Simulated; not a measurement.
# IrSe, PBE: a self-consistent calculation at fixed positions

Program: an electronic-structure code (development build), plane waves with its own PAW datasets. The cell is a known structure type with other elements put in, then strained and with its atoms displaced. It was generated, and needn't be a real material.

## Input

Lengths are in Å, energies in eV and positions fractional. Keys for the starting density, mixing and convergence are left out.

```yaml
crystal:
  lattice:
    - [3.464329, -0.04961, 0.003103]
    - [-0.04961, 3.491434, -0.011656]
    - [0.003103, -0.011656, 3.415]
  atoms:
    - { symbol: Ir, position: [0.005826, 0.988899, 0.955657] }
    - { symbol: Se, position: [0.489096, 0.501571, 0.505979] }
kpoints:
  mp_grid: { grid: [5, 5, 5], shift: [0.0, 0.5, 0.5] }
magnetization:
  spin_polarized: false
scf:
  occupations: { method: fermi_dirac }
  lower_state_search: "off"
hamiltonian:
  pseudopotentials: { kind: paw }
  xc: pbe
basis:
  ecutwfc: 420
```

## Result

- Free energy: -17402.4546 eV per cell, -8701.2273 eV per atom (its zero depends on the PAW datasets)
- Energy extrapolated to zero smearing: -17402.4088 eV per cell
- Valence electrons: 33
- k-points at the start of the run: 63
- Spin: not polarised

Electrons near each atom are the smooth valence density's integral over a sphere (radii in Å: Ir 1.40, Se 1.40). The spheres may overlap, only waves up to 11 Å⁻¹ are summed, and the values aren't ionic charges.

| Atom | Electrons |
|---|---|
| Ir 1 | 15.45 |
| Se 2 | 14.69 |

Long-wave Fourier components of the smooth valence density, as its integral over the cell times exp(-iG·r), in electrons:

| h k l | d, Å | Re | Im |
|---|---|---|---|
| 0 1 0 | 3.490 | -0.49 | 0.91 |
| 1 0 0 | 3.463 | -0.46 | -1.22 |
| 0 0 1 | 3.415 | -0.94 | 3.51 |
| 1 -1 0 | 2.494 | 17.4 | -0.13 |
| 0 1 -1 | 2.449 | 17.0 | -1.39 |
| 1 0 1 | 2.434 | 16.8 | 2.16 |
| 0 1 1 | 2.433 | 16.5 | 2.25 |
| 1 0 -1 | 2.430 | 16.5 | -1.46 |
| 1 1 0 | 2.424 | 16.9 | 0.79 |
| 1 -1 1 | 2.020 | -2.11 | 0.68 |
| 1 -1 -1 | 2.009 | -2.41 | -3.05 |
| 1 1 -1 | 1.980 | -2.22 | -2.09 |
| 1 1 1 | 1.973 | -2.36 | 1.54 |
| 0 2 0 | 1.745 | 11.1 | 0.48 |

This state isn't known to be the ground state.
